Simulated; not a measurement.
# O4Sc2K2, PBE: a self-consistent calculation at fixed positions

Program: an electronic-structure code (development build), plane waves with its own PAW datasets. The cell is a known structure type with other elements put in, then strained and with its atoms displaced. It was generated, and needn't be a real material.

## Input

Lengths are in Å, energies in eV and positions fractional. Keys for the starting density, mixing and convergence are left out.

```yaml
crystal:
  lattice:
    - [3.200285, -0.075782, 0.013481]
    - [-1.665771, 2.849869, 0.007445]
    - [0.05302, 0.064422, 12.200894]
  atoms:
    - { symbol: O, position: [0.232299, 0.655195, 0.088263] }
    - { symbol: O, position: [0.659656, 0.354848, 0.586089] }
    - { symbol: O, position: [0.353837, 0.692287, 0.416144] }
    - { symbol: O, position: [0.691686, 0.275948, 0.907233] }
    - { symbol: Sc, position: [0.062868, 0.079977, 0.991296] }
    - { symbol: Sc, position: [0.027987, 0.998915, 0.496001] }
    - { symbol: K, position: [0.65689, 0.318877, 0.253713] }
    - { symbol: K, position: [0.390511, 0.736205, 0.753335] }
kpoints:
  mp_grid: { grid: [7, 6, 2], shift: [0.5, 0.0, 0.0] }
magnetization:
  spin_polarized: false
scf:
  occupations: { method: fermi_dirac, width: 0.0701 }
  lower_state_search: "off"
hamiltonian:
  pseudopotentials: { kind: paw }
  xc: pbe
basis:
  ecutwfc: 420
```

## Result

- Free energy: -9628.0887 eV per cell, -1203.5111 eV per atom (its zero depends on the PAW datasets)
- Energy extrapolated to zero smearing: -9628.0887 eV per cell
- Valence electrons: 64
- k-points at the start of the run: 44
- Spin: not polarised

Electrons near each atom are the smooth valence density's integral over a sphere (radii in Å: O 0.95, Sc 1.40, K 1.40). The spheres may overlap, only waves up to 11 Å⁻¹ are summed, and the values aren't ionic charges.

| Atom | Electrons |
|---|---|
| O 1 | 5.67 |
| O 2 | 5.70 |
| O 3 | 5.74 |
| O 4 | 5.76 |
| Sc 5 | 10.20 |
| Sc 6 | 10.11 |
| K 7 | 7.95 |
| K 8 | 7.97 |

Long-wave Fourier components of the smooth valence density, as the integral over the cell of the density times exp(-iG·r), in electrons:

| h k l | d, Å | Re | Im |
|---|---|---|---|
| 0 0 1 | 12.200 | -0.27 | 0.52 |
| 0 0 2 | 6.100 | 13.8 | 2.12 |
| 0 0 3 | 4.067 | -1.13 | 0.59 |
| 0 0 4 | 3.050 | 11.7 | 0.93 |
| 1 -1 0 | 2.837 | -5.00 | -1.15 |
| 0 1 0 | 2.809 | 1.31 | -2.50 |
| 1 -1 1 | 2.765 | -4.81 | 2.41 |
| 1 -1 -1 | 2.762 | -1.42 | 1.73 |
| 0 1 1 | 2.744 | -0.39 | -1.80 |
| 0 1 -1 | 2.732 | 0.95 | -5.72 |
| 1 0 0 | 2.724 | -1.07 | -2.40 |
| 1 0 1 | 2.666 | 1.79 | -3.56 |
| 1 0 -1 | 2.652 | 4.10 | 0.04 |
| 1 -1 2 | 2.575 | 8.10 | -0.41 |

This state isn't known to be the ground state.
